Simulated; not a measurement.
# Re2O4, r2SCAN: a self-consistent calculation at fixed positions

Program: an electronic-structure code (development build), plane waves with its own PAW datasets. The cell is a known structure type with other elements put in, at an estimated volume. It was generated, and needn't be a real material.

## Input

Lengths are in Å, energies in eV and positions fractional. Keys for the starting density, mixing and convergence are left out.

```yaml
crystal:
  lattice:
    - [4.7058582, 0.0, 0.0]
    - [0.0, 4.7058582, 0.0]
    - [0.0, 0.0, 3.09340378]
  atoms:
    - { symbol: Re, position: [0.0, 0.0, 0.0], spin: 3.0 }
    - { symbol: Re, position: [0.5, 0.5, 0.5], spin: -3.0 }
    - { symbol: O, position: [0.304, 0.304, 0.0] }
    - { symbol: O, position: [0.696, 0.696, 0.0] }
    - { symbol: O, position: [0.804, 0.196, 0.5] }
    - { symbol: O, position: [0.196, 0.804, 0.5] }
kpoints:
  mp_grid: { grid: [4, 4, 6], shift: [0.0, 0.0, 0.5] }
magnetization:
  spin_polarized: true
scf:
  occupations: { method: fermi_dirac }
hamiltonian:
  pseudopotentials: { kind: paw }
  xc: r2scan
basis:
  ecutwfc: 500
```

## Result

- Free energy: -24034.2915 eV per cell, -4005.7153 eV per atom (its zero depends on the PAW datasets)
- Energy extrapolated to zero smearing: -24034.2719 eV per cell
- Valence electrons: 54
- k-points at the start of the run: 21
- Spin: collinear
- Total spin moment of the cell: about 0.0 μB

Electrons near each atom are the smooth valence density's integral over a sphere (radii in Å: Re 1.40, O 0.95). The spheres may overlap, only waves up to 11 Å⁻¹ are summed, and the values aren't ionic charges. The spin moments are the program's own, from other spheres that don't overlap.

| Atom | Electrons | Spin moment, μB |
|---|---|---|
| Re 1 | 13.97 | 1.26 |
| Re 2 | 13.97 | -1.26 |
| O 3 | 5.82 | -0.07 |
| O 4 | 5.82 | -0.07 |
| O 5 | 5.82 | 0.07 |
| O 6 | 5.82 | 0.07 |

Long-wave Fourier components of the smooth valence density, as its integral over the cell times exp(-iG·r), in electrons:

| h k l | d, Å | Re | Im |
|---|---|---|---|
| 1 1 0 | 3.328 | 19.8 | 0.00 |
| 1 -1 0 | 3.328 | 19.8 | 0.00 |
| 0 1 1 | 2.585 | 8.39 | 0.00 |
| 0 1 -1 | 2.585 | 8.39 | 0.00 |
| 1 0 1 | 2.585 | 8.39 | 0.00 |
| 1 0 -1 | 2.585 | 8.39 | 0.00 |
| 0 2 0 | 2.353 | 0.74 | 0.00 |
| 2 0 0 | 2.353 | 0.74 | 0.00 |
| 1 1 1 | 2.266 | -12.6 | 0.00 |
| 1 1 -1 | 2.266 | -12.6 | 0.00 |
| 1 -1 1 | 2.266 | 12.6 | 0.00 |
| 1 -1 -1 | 2.266 | 12.6 | 0.00 |
| 1 2 0 | 2.104 | 7.71 | 0.00 |
| 1 -2 0 | 2.104 | -7.71 | 0.00 |

This state isn't known to be the ground state.
